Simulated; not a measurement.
# S2CuAl, B3LYP5: a self-consistent calculation at fixed positions

Program: an electronic-structure code (development build), plane waves with its own PAW datasets. The cell is a known structure type with other elements put in, then strained and with its atoms displaced. It was generated, and needn't be a real material.

## Input

Lengths are in Å, energies in eV and positions fractional. Keys for the starting density, mixing and convergence are left out.

```yaml
crystal:
  lattice:
    - [1.658101, 2.889539, -0.007856]
    - [-1.766383, 2.952055, 0.001128]
    - [0.020023, -1.954144, 6.102165]
  atoms:
    - { symbol: S, position: [0.741998, 0.771307, 0.217799] }
    - { symbol: S, position: [0.260492, 0.237098, 0.760086] }
    - { symbol: Cu, position: [0.798959, 0.865795, 0.556485], spin: 1.0 }
    - { symbol: Al, position: [0.967791, 0.98985, 0.997054] }
kpoints:
  mp_grid: { grid: [4, 4, 2], shift: [0, 0, 0] }
magnetization:
  spin_polarized: true
scf:
  occupations: { method: gaussian, width: 0.1549 }
hamiltonian:
  pseudopotentials: { kind: paw }
  xc: b3lyp5
basis:
  ecutwfc: 420
```

## Result

The hybrid ran on the mesh above. Its free energy and density were then corrected to a 6×6×3 mesh, by adding the change that a BLYP run showed between the two meshes.

- Free energy: -8981.7898 eV per cell, -2245.4475 eV per atom (its zero depends on the PAW datasets)
- Valence electrons: 34
- k-points at the start of the run: 20
- Spin: collinear, with every site's spin moment under 0.01 μB

Electrons near each atom are the smooth valence density's integral over a sphere (radii in Å: S 1.32, Cu 1.40, Al 1.40). The spheres may overlap, only waves up to 11 Å⁻¹ are summed, and the values aren't ionic charges.

| Atom | Electrons |
|---|---|
| S 1 | 5.73 |
| S 2 | 5.75 |
| Cu 3 | 19.03 |
| Al 4 | 2.47 |

Long-wave Fourier components of the smooth valence density, as the integral over the cell of the density times exp(-iG·r), in electrons:

| h k l | d, Å | Re | Im |
|---|---|---|---|
| 0 0 1 | 6.100 | -13.3 | 6.20 |
| 0 0 2 | 3.050 | 6.38 | -10.4 |
| 0 1 0 | 2.963 | 10.7 | 10.9 |
| 1 1 -1 | 2.884 | 10.6 | -8.83 |
| 1 0 0 | 2.868 | 4.38 | 13.7 |
| 0 1 -1 | 2.849 | -9.59 | -12.8 |
| 1 1 0 | 2.779 | -11.6 | 12.4 |
| 1 0 -1 | 2.775 | -3.67 | -13.6 |
| 0 1 1 | 2.513 | -7.94 | -6.09 |
| 1 1 -2 | 2.464 | -9.15 | 3.68 |
| 1 0 1 | 2.447 | -4.62 | -10.2 |
| 0 1 -2 | 2.317 | -0.95 | 13.0 |
| 1 0 -2 | 2.282 | -5.64 | 11.7 |
| 1 1 1 | 2.280 | 1.93 | -12.4 |

This state isn't known to be the ground state.
